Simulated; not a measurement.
# Sc3YBi2, PBE: a self-consistent calculation at fixed positions

Program: an electronic-structure code (development build), plane waves with its own PAW datasets. The cell is a known structure type with other elements put in, at an estimated volume. It was generated, and needn't be a real material.

## Input

Lengths are in Å, energies in eV and positions fractional. Keys for the starting density, mixing and convergence are left out.

```yaml
crystal:
  lattice:
    - [2.453374, 4.249365, 0.0]
    - [-2.453374, 4.249365, 0.0]
    - [0.0, 0.0, 7.841567]
  atoms:
    - { symbol: Sc, position: [0.3333, 0.3334, 0.647] }
    - { symbol: Sc, position: [0.6667, 0.6666, 0.353] }
    - { symbol: Sc, position: [0.0, 0.0, 0.5] }
    - { symbol: "Y", position: [0.0, 0.0, 0.0] }
    - { symbol: Bi, position: [0.3333, 0.3334, 0.25328] }
    - { symbol: Bi, position: [0.6667, 0.6666, 0.74672] }
kpoints:
  mp_grid: { grid: [4, 4, 3], shift: [0.0, 0.0, 0.0] }
magnetization:
  spin_polarized: false
scf:
  occupations: { method: fermi_dirac }
  lower_state_search: "off"
hamiltonian:
  pseudopotentials: { kind: paw }
  xc: pbe
basis:
  ecutwfc: 420
```

## Result

- Free energy: -35051.2837 eV per cell, -5841.8806 eV per atom (its zero depends on the PAW datasets)
- Energy extrapolated to zero smearing: -35051.1242 eV per cell
- Valence electrons: 74
- k-points at the start of the run: 17
- Spin: not polarised

Electrons near each atom are the smooth valence density's integral over a sphere (radii in Å: Sc 1.40, Y 1.40, Bi 1.40). The spheres may overlap, only waves up to 11 Å⁻¹ are summed, and the values aren't ionic charges.

| Atom | Electrons |
|---|---|
| Sc 1 | 9.61 |
| Sc 2 | 9.61 |
| Sc 3 | 9.58 |
| Y 4 | 8.73 |
| Bi 5 | 13.01 |
| Bi 6 | 13.01 |

Long-wave Fourier components of the smooth valence density, as its integral over the cell times exp(-iG·r), in electrons:

| h k l | d, Å | Re | Im |
|---|---|---|---|
| 0 0 1 | 7.842 | -13.0 | 0.00 |
| 0 1 0 | 4.249 | -3.54 | 0.00 |
| 1 0 0 | 4.249 | -3.52 | 0.00 |
| 1 1 0 | 4.249 | -3.52 | 0.00 |
| 0 0 2 | 3.921 | -9.76 | 0.00 |
| 0 1 1 | 3.736 | -2.82 | 0.00 |
| 0 1 -1 | 3.736 | 10.3 | 0.00 |
| 1 0 1 | 3.736 | -2.83 | 0.00 |
| 1 0 -1 | 3.736 | 10.3 | 0.00 |
| 1 1 1 | 3.736 | 10.3 | 0.00 |
| 1 1 -1 | 3.736 | -2.83 | 0.00 |
| 0 1 2 | 2.882 | 10.6 | 0.00 |
| 0 1 -2 | 2.882 | 29.8 | 0.00 |
| 1 0 2 | 2.882 | 10.5 | 0.00 |

This state isn't known to be the ground state.
